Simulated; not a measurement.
# CaNi2Ge2H2, PBE: a self-consistent calculation at fixed positions

Program: an electronic-structure code (development build), plane waves with its own PAW datasets. The cell is a crystal's, with a point defect. It was generated, and needn't be a real material.

## Input

Lengths are in Å, energies in eV and positions fractional. Keys for the starting density, mixing and convergence are left out.

```yaml
crystal:
  lattice:
    - [4.008033, -0.060943, -0.088362]
    - [-0.060943, 3.953837, -0.020686]
    - [-0.17137, -0.040118, 7.319256]
  atoms:
    - { symbol: Ca, position: [0.233649, 0.2692, 0.142331] }
    - { symbol: Ni, position: [0.756249, 0.247268, 0.48944] }
    - { symbol: Ni, position: [0.262067, 0.759142, 0.489343] }
    - { symbol: Ge, position: [0.275083, 0.249403, 0.663158] }
    - { symbol: Ge, position: [0.773655, 0.727898, 0.336752] }
    - { symbol: H, position: [0.738893, 0.25118, 0.985656] }
    - { symbol: H, position: [0.280967, 0.801896, 0.995931] }
kpoints:
  mp_grid: { grid: [5, 5, 3], shift: [0.0, 0.5, 0.5] }
magnetization:
  spin_polarized: false
scf:
  occupations: { method: fermi_dirac }
  lower_state_search: "off"
hamiltonian:
  pseudopotentials: { kind: paw }
  xc: pbe
basis:
  ecutwfc: 420
```

## Result

- Free energy: -22117.3350 eV per cell, -3159.6193 eV per atom (its zero depends on the PAW datasets)
- Energy extrapolated to zero smearing: -22117.2625 eV per cell
- Valence electrons: 76
- k-points at the start of the run: 38
- Spin: not polarised

Electrons near each atom are the smooth valence density's integral over a sphere (radii in Å: Ca 1.40, Ni 1.38, Ge 1.40, H 0.66). The spheres may overlap, only waves up to 11 Å⁻¹ are summed, and the values aren't ionic charges.

| Atom | Electrons |
|---|---|
| Ca 1 | 8.50 |
| Ni 2 | 17.83 |
| Ni 3 | 17.86 |
| Ge 4 | 12.90 |
| Ge 5 | 13.30 |
| H 6 | 0.58 |
| H 7 | 0.59 |

Long-wave Fourier components of the smooth valence density, as its integral over the cell times exp(-iG·r), in electrons:

| h k l | d, Å | Re | Im |
|---|---|---|---|
| 0 0 1 | 7.313 | -39.9 | -9.00 |
| 1 0 0 | 4.003 | -0.16 | -6.66 |
| 0 1 0 | 3.952 | -0.90 | -6.80 |
| 0 0 2 | 3.657 | 19.8 | -2.14 |
| 1 0 -1 | 3.581 | -11.9 | -0.75 |
| 0 1 -1 | 3.494 | -13.4 | -5.63 |
| 0 1 1 | 3.460 | 12.2 | -1.99 |
| 1 0 1 | 3.446 | 13.3 | -7.03 |
| 1 -1 0 | 2.857 | -4.51 | -2.18 |
| 1 1 0 | 2.770 | 3.79 | -0.74 |
| 1 0 -2 | 2.764 | 20.6 | -0.79 |
| 0 1 -2 | 2.700 | 22.8 | 1.48 |
| 1 -1 -1 | 2.683 | 18.2 | 3.68 |
| 0 1 2 | 2.668 | -18.9 | 0.65 |

This state isn't known to be the ground state.
